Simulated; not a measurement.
# Rb2Sb2Al2O7, r2SCAN: a self-consistent calculation at fixed positions

Program: an electronic-structure code (development build), plane waves with its own PAW datasets. The cell is a known structure type with other elements put in, then strained and with its atoms displaced. It was generated, and needn't be a real material.

## Input

Lengths are in Å, energies in eV and positions fractional. Keys for the starting density, mixing and convergence are left out.

```yaml
crystal:
  lattice:
    - [5.692353, -0.076092, 0.153887]
    - [-2.912074, 5.274244, -0.20105]
    - [0.219799, -0.204687, 8.548358]
  atoms:
    - { symbol: Rb, position: [0.334664, 0.666824, 0.592842] }
    - { symbol: Rb, position: [0.667296, 0.334986, 0.412118] }
    - { symbol: Sb, position: [0.326653, 0.656693, 0.159622] }
    - { symbol: Sb, position: [0.662623, 0.322001, 0.851555] }
    - { symbol: Al, position: [0.998615, 0.995475, 0.206738] }
    - { symbol: Al, position: [0.012438, 0.003605, 0.789262] }
    - { symbol: O, position: [0.169435, 0.843441, 0.288263] }
    - { symbol: O, position: [0.176223, 0.349321, 0.289541] }
    - { symbol: O, position: [0.65645, 0.835745, 0.288826] }
    - { symbol: O, position: [0.819413, 0.15871, 0.709208] }
    - { symbol: O, position: [0.341938, 0.180502, 0.711482] }
    - { symbol: O, position: [0.819266, 0.658428, 0.708729] }
    - { symbol: O, position: [0.006129, 0.998943, 0.997798] }
kpoints:
  mp_grid: { grid: [4, 4, 2], shift: [0.5, 0.0, 0.5] }
magnetization:
  spin_polarized: false
scf:
  occupations: { method: fermi_dirac }
  lower_state_search: "off"
hamiltonian:
  pseudopotentials: { kind: paw }
  xc: r2scan
basis:
  ecutwfc: 500
```

## Result

- Free energy: -24625.8215 eV per cell, -1894.2940 eV per atom (its zero depends on the PAW datasets)
- Energy extrapolated to zero smearing: -24625.8215 eV per cell
- Valence electrons: 96
- k-points at the start of the run: 16
- Spin: not polarised

Electrons near each atom are the smooth valence density's integral over a sphere (radii in Å: Rb 1.40, Sb 1.40, Al 1.40, O 0.95). The spheres may overlap, only waves up to 11 Å⁻¹ are summed, and the values aren't ionic charges.

| Atom | Electrons |
|---|---|
| Rb 1 | 7.47 |
| Rb 2 | 7.47 |
| Sb 3 | 13.32 |
| Sb 4 | 13.19 |
| Al 5 | 3.51 |
| Al 6 | 3.56 |
| O 7 | 5.75 |
| O 8 | 5.71 |
| O 9 | 5.76 |
| O 10 | 5.73 |
| O 11 | 5.78 |
| O 12 | 5.65 |
| O 13 | 5.79 |

Long-wave Fourier components of the smooth valence density, as the integral over the cell of the density times exp(-iG·r), in electrons:

| h k l | d, Å | Re | Im |
|---|---|---|---|
| 0 0 1 | 8.532 | 0.48 | -0.26 |
| 0 1 0 | 5.231 | -4.81 | -0.81 |
| 1 -1 0 | 5.046 | -4.53 | 0.31 |
| 1 0 0 | 4.946 | -5.82 | -0.43 |
| 0 1 -1 | 4.555 | -16.0 | -1.81 |
| 1 -1 1 | 4.480 | 22.9 | -0.36 |
| 0 1 1 | 4.370 | 23.4 | 0.14 |
| 1 0 1 | 4.322 | -16.2 | -0.98 |
| 0 0 2 | 4.266 | -27.3 | 0.23 |
| 1 0 -1 | 4.237 | 23.8 | 0.54 |
| 1 -1 -1 | 4.219 | -15.8 | -0.81 |
| 0 1 -2 | 3.384 | -17.9 | -2.02 |
| 1 -1 2 | 3.374 | 19.9 | -2.50 |
| 1 0 2 | 3.268 | -15.7 | 0.76 |

This state isn't known to be the ground state.
